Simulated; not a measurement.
# Nd4Ni3O8, r2SCAN: a self-consistent calculation at fixed positions

Program: an electronic-structure code (development build), plane waves with its own PAW datasets. The cell matches entry 1000347 of the Crystallography Open Database, at 1.038 times its volume per atom.

## Input

Lengths are in Å, energies in eV and positions fractional. Keys for the starting density, mixing and convergence are left out.

```yaml
crystal:
  lattice:
    - [-1.98274506, 1.98274506, 12.80981574]
    - [1.98274506, -1.98274506, 12.80981574]
    - [1.98274506, 1.98274506, -12.80981574]
  atoms:
    - { symbol: Nd, position: [0.4339, 0.4339, 0.0] }
    - { symbol: Nd, position: [0.5661, 0.5661, 0.0] }
    - { symbol: Nd, position: [0.2984, 0.2984, 0.0] }
    - { symbol: Nd, position: [0.7016, 0.7016, 0.0] }
    - { symbol: Ni, position: [0.0, 0.0, 0.0] }
    - { symbol: Ni, position: [0.1248, 0.1248, 0.0] }
    - { symbol: Ni, position: [0.8752, 0.8752, 0.0] }
    - { symbol: O, position: [0.5, 0.0, 0.5] }
    - { symbol: O, position: [0.0, 0.5, 0.5] }
    - { symbol: O, position: [0.625, 0.125, 0.5] }
    - { symbol: O, position: [0.125, 0.625, 0.5] }
    - { symbol: O, position: [0.375, 0.875, 0.5] }
    - { symbol: O, position: [0.875, 0.375, 0.5] }
    - { symbol: O, position: [0.75, 0.25, 0.5] }
    - { symbol: O, position: [0.25, 0.75, 0.5] }
kpoints:
  mp_grid: { grid: [5, 5, 6], shift: [0.0, 0.0, 0.5] }
magnetization:
  spin_polarized: false
scf:
  occupations: { method: fermi_dirac, width: 0.1455 }
  lower_state_search: standard
hamiltonian:
  pseudopotentials: { kind: paw }
  xc: r2scan
basis:
  ecutwfc: 500
```

## Result

- Free energy: -51473.1181 eV per cell, -3431.5412 eV per atom (its zero depends on the PAW datasets)
- Energy extrapolated to zero smearing: -51471.8820 eV per cell
- Valence electrons: 158
- k-points at the start of the run: 45
- Spin: not polarised

Electrons near each atom are the smooth valence density's integral over a sphere (radii in Å: Nd 1.40, Ni 1.38, O 0.95). The spheres may overlap, only waves up to 11 Å⁻¹ are summed, and the values aren't ionic charges.

| Atom | Electrons |
|---|---|
| Nd 1 | 11.47 |
| Nd 2 | 11.47 |
| Nd 3 | 11.51 |
| Nd 4 | 11.51 |
| Ni 5 | 17.96 |
| Ni 6 | 17.94 |
| Ni 7 | 17.94 |
| O 8 | 5.70 |
| O 9 | 5.70 |
| O 10 | 5.70 |
| O 11 | 5.70 |
| O 12 | 5.70 |
| O 13 | 5.70 |
| O 14 | 5.74 |
| O 15 | 5.74 |

Long-wave Fourier components of the smooth valence density, as its integral over the cell times exp(-iG·r), in electrons:

| h k l | d, Å | Re | Im |
|---|---|---|---|
| 1 1 -1 | 12.810 | 13.9 | 0.00 |
| 2 2 -2 | 6.405 | -10.8 | 0.00 |
| 3 3 -3 | 4.270 | 4.97 | 0.00 |
| 0 1 0 | 3.919 | 15.5 | 0.00 |
| 0 1 -1 | 3.919 | 15.5 | 0.00 |
| 1 0 0 | 3.919 | 15.5 | 0.00 |
| 1 0 -1 | 3.919 | 15.5 | 0.00 |
| 1 2 -2 | 3.597 | 1.56 | 0.00 |
| 1 2 -1 | 3.597 | 1.57 | 0.00 |
| 2 1 -2 | 3.597 | 1.56 | 0.00 |
| 2 1 -1 | 3.597 | 1.57 | 0.00 |
| 4 4 -4 | 3.203 | 54.7 | 0.00 |
| 2 3 -3 | 3.136 | -13.0 | 0.00 |
| 3 2 -3 | 3.136 | -13.0 | 0.00 |

This state isn't known to be the ground state.
